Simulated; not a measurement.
# Si2I3Mn, a composed functional: a self-consistent calculation at fixed positions

Program: an electronic-structure code (development build), plane waves with its own PAW datasets. The cell is a crystal's, with a point defect. It was generated, and needn't be a real material.

## Input

Lengths are in Å, energies in eV and positions fractional. Keys for the starting density, mixing and convergence are left out.

```yaml
crystal:
  lattice:
    - [6.527611, -0.012538, -0.111206]
    - [-0.012538, 6.402706, -0.012179]
    - [-0.111206, -0.012179, 6.388415]
  atoms:
    - { symbol: Si, position: [0.477572, 0.548572, 0.503415] }
    - { symbol: I, position: [0.998242, 0.48584, 0.50992] }
    - { symbol: I, position: [0.506066, 0.010217, 0.509007] }
    - { symbol: I, position: [0.501438, 0.496575, 0.000537] }
    - { symbol: Mn, position: [0.993594, 0.981785, 0.98086] }
    - { symbol: Si, position: [0.499282, 0.000108, 0.082143] }
kpoints:
  mp_grid: { grid: [3, 3, 3], shift: [0.5, 0.0, 0.0] }
magnetization:
  spin_polarized: false
scf:
  occupations: { method: fermi_dirac }
  lower_state_search: "off"
hamiltonian:
  pseudopotentials: { kind: paw }
  xc: { exchange: r2scan, correlation: pbesol }
basis:
  ecutwfc: 500
```

## Result

- Free energy: -27794.8476 eV per cell, -4632.4746 eV per atom (its zero depends on the PAW datasets)
- Energy extrapolated to zero smearing: -27794.7785 eV per cell
- Valence electrons: 74
- k-points at the start of the run: 14
- Spin: not polarised

Electrons near each atom are the smooth valence density's integral over a sphere (radii in Å: Si 1.40, I 1.40, Mn 1.40). The spheres may overlap, only waves up to 11 Å⁻¹ are summed, and the values aren't ionic charges.

| Atom | Electrons |
|---|---|
| Si 1 | 2.51 |
| I 2 | 15.01 |
| I 3 | 15.04 |
| I 4 | 15.00 |
| Mn 5 | 13.63 |
| Si 6 | 2.68 |

Long-wave Fourier components of the smooth valence density, as its integral over the cell times exp(-iG·r), in electrons:

| h k l | d, Å | Re | Im |
|---|---|---|---|
| 1 0 0 | 6.525 | -6.99 | 1.00 |
| 0 1 0 | 6.403 | -1.33 | -0.22 |
| 0 0 1 | 6.386 | -1.67 | 1.93 |
| 1 0 -1 | 4.644 | -0.93 | -2.37 |
| 1 -1 0 | 4.579 | -1.24 | 0.26 |
| 1 1 0 | 4.561 | -1.09 | 1.73 |
| 0 1 -1 | 4.530 | 3.02 | 2.23 |
| 0 1 1 | 4.513 | 2.90 | 2.81 |
| 1 0 1 | 4.487 | -1.02 | 2.79 |
| 1 1 -1 | 3.759 | 44.3 | 1.42 |
| 1 -1 -1 | 3.759 | 44.3 | -3.22 |
| 1 -1 1 | 3.684 | 44.0 | -1.75 |
| 1 1 1 | 3.665 | 43.3 | 2.79 |
| 2 0 0 | 3.262 | 44.7 | 0.37 |

This state isn't known to be the ground state.
